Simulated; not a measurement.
# Al4O8H4, LDA: a self-consistent calculation at fixed positions

Program: an electronic-structure code (development build), plane waves with its own PAW datasets. The cell is strained, with displaced atoms. It was generated, and needn't be a real material.

## Input

Lengths are in Å, energies in eV and positions fractional. Keys for the starting density, mixing and convergence are left out.

```yaml
crystal:
  lattice:
    - [4.263626, -0.000558, -0.026847]
    - [-0.001195, 9.366028, -0.286333]
    - [-0.017355, -0.086468, 2.894813]
  atoms:
    - { symbol: Al, position: [0.036337, 0.856486, 0.246632] }
    - { symbol: Al, position: [0.948938, 0.141642, 0.745435] }
    - { symbol: Al, position: [0.543083, 0.643965, 0.747323] }
    - { symbol: Al, position: [0.455388, 0.355406, 0.239721] }
    - { symbol: O, position: [0.711434, 0.210508, 0.25956] }
    - { symbol: O, position: [0.285984, 0.799271, 0.757098] }
    - { symbol: O, position: [0.210188, 0.301716, 0.766548] }
    - { symbol: O, position: [0.792416, 0.697682, 0.24932] }
    - { symbol: O, position: [0.20089, 0.051612, 0.251546] }
    - { symbol: O, position: [0.818224, 0.946788, 0.735034] }
    - { symbol: O, position: [0.699938, 0.444389, 0.724881] }
    - { symbol: O, position: [0.299655, 0.553572, 0.257958] }
    - { symbol: H, position: [0.404554, 0.089542, 0.250219] }
    - { symbol: H, position: [0.5885, 0.911213, 0.753037] }
    - { symbol: H, position: [0.903421, 0.407118, 0.753892] }
    - { symbol: H, position: [0.092049, 0.583741, 0.284587] }
kpoints:
  mp_grid: { grid: [4, 2, 6], shift: [0.0, 0.0, 0.0] }
magnetization:
  spin_polarized: false
scf:
  occupations: { method: fermi_dirac }
  lower_state_search: "off"
hamiltonian:
  pseudopotentials: { kind: paw }
  xc: lda
basis:
  ecutwfc: 420
```

## Result

- Free energy: -6573.9737 eV per cell, -410.8734 eV per atom (its zero depends on the PAW datasets)
- Energy extrapolated to zero smearing: -6573.9737 eV per cell
- Valence electrons: 64
- k-points at the start of the run: 28
- Spin: not polarised

Electrons near each atom are the smooth valence density's integral over a sphere (radii in Å: Al 1.40, O 0.95, H 0.66). The spheres may overlap, only waves up to 11 Å⁻¹ are summed, and the values aren't ionic charges.

| Atom | Electrons |
|---|---|
| Al 1 | 4.10 |
| Al 2 | 3.81 |
| Al 3 | 3.93 |
| Al 4 | 4.29 |
| O 5 | 5.89 |
| O 6 | 5.86 |
| O 7 | 5.87 |
| O 8 | 5.87 |
| O 9 | 6.01 |
| O 10 | 5.98 |
| O 11 | 6.02 |
| O 12 | 6.02 |
| H 13 | 1.14 |
| H 14 | 0.89 |
| H 15 | 1.14 |
| H 16 | 1.16 |

Long-wave Fourier components of the smooth valence density, as its integral over the cell times exp(-iG·r), in electrons:

| h k l | d, Å | Re | Im |
|---|---|---|---|
| 0 1 0 | 9.353 | -0.49 | -0.17 |
| 0 2 0 | 4.677 | -1.12 | 0.76 |
| 1 0 0 | 4.263 | 0.77 | -0.23 |
| 1 -1 0 | 3.881 | 5.15 | -0.91 |
| 1 1 0 | 3.878 | 5.92 | -0.10 |
| 1 -2 0 | 3.152 | 1.43 | -0.78 |
| 1 2 0 | 3.149 | -0.62 | -0.38 |
| 0 3 0 | 3.118 | 1.17 | 0.65 |
| 0 0 1 | 2.891 | -1.03 | -0.10 |
| 0 1 -1 | 2.810 | 0.37 | -0.30 |
| 0 1 1 | 2.716 | 0.30 | 0.29 |
| 0 2 -1 | 2.528 | 18.5 | 0.02 |
| 1 -3 0 | 2.518 | 5.91 | 0.22 |
| 1 3 0 | 2.516 | 4.85 | 0.69 |

This state isn't known to be the ground state.
